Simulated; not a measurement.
# N2Ti2Br2, a composed functional: a self-consistent calculation at fixed positions

Program: an electronic-structure code (development build), plane waves with its own PAW datasets. The cell is a known structure type with other elements put in, then strained and with its atoms displaced. It was generated, and needn't be a real material.

## Input

Lengths are in Å, energies in eV and positions fractional. Keys for the starting density, mixing and convergence are left out.

```yaml
crystal:
  lattice:
    - [3.561894, 0.009224, -0.007508]
    - [0.008227, 3.147518, -0.028275]
    - [-0.01706, -0.072034, 8.083713]
  atoms:
    - { symbol: "N", position: [0.013863, 0.999178, 0.973464] }
    - { symbol: "N", position: [0.494113, 0.524924, 0.034667] }
    - { symbol: Ti, position: [0.986896, 0.48616, 0.081284] }
    - { symbol: Ti, position: [0.51083, 0.979523, 0.916735] }
    - { symbol: Br, position: [0.005074, 0.004349, 0.309216] }
    - { symbol: Br, position: [0.489372, 0.494082, 0.688247] }
kpoints:
  mp_grid: { grid: [5, 6, 3], shift: [0.5, 0.0, 0.5] }
magnetization:
  spin_polarized: false
scf:
  occupations: { method: fermi_dirac }
  lower_state_search: "off"
hamiltonian:
  pseudopotentials: { kind: paw }
  xc: { exchange: r2scan, correlation: pbe }
basis:
  ecutwfc: 500
```

## Result

- Free energy: -11369.5289 eV per cell, -1894.9215 eV per atom (its zero depends on the PAW datasets)
- Energy extrapolated to zero smearing: -11369.5289 eV per cell
- Valence electrons: 48
- k-points at the start of the run: 46
- Spin: not polarised

Electrons near each atom are the smooth valence density's integral over a sphere (radii in Å: N 1.02, Ti 1.40, Br 1.40). The spheres may overlap, only waves up to 11 Å⁻¹ are summed, and the values aren't ionic charges.

| Atom | Electrons |
|---|---|
| N 1 | 5.53 |
| N 2 | 5.51 |
| Ti 3 | 13.15 |
| Ti 4 | 12.97 |
| Br 5 | 6.32 |
| Br 6 | 6.31 |

Long-wave Fourier components of the smooth valence density, as the integral over the cell of the density times exp(-iG·r), in electrons:

| h k l | d, Å | Re | Im |
|---|---|---|---|
| 0 0 1 | 8.083 | 23.8 | -0.17 |
| 0 0 2 | 4.041 | 10.4 | -0.38 |
| 1 0 0 | 3.562 | 0.00 | 0.39 |
| 1 0 -1 | 3.264 | -0.06 | 13.0 |
| 1 0 1 | 3.254 | 0.30 | -11.6 |
| 0 1 0 | 3.147 | 0.01 | 0.70 |
| 0 1 -1 | 2.950 | 0.67 | -2.21 |
| 0 1 1 | 2.915 | -0.58 | 3.97 |
| 0 0 3 | 2.694 | 9.91 | -0.31 |
| 1 0 -2 | 2.678 | 0.14 | 6.27 |
| 1 0 2 | 2.667 | 0.28 | -5.59 |
| 0 1 -2 | 2.505 | 0.92 | -14.8 |
| 0 1 2 | 2.462 | -0.97 | 15.7 |
| 1 1 0 | 2.365 | -2.78 | -1.87 |

This state isn't known to be the ground state.
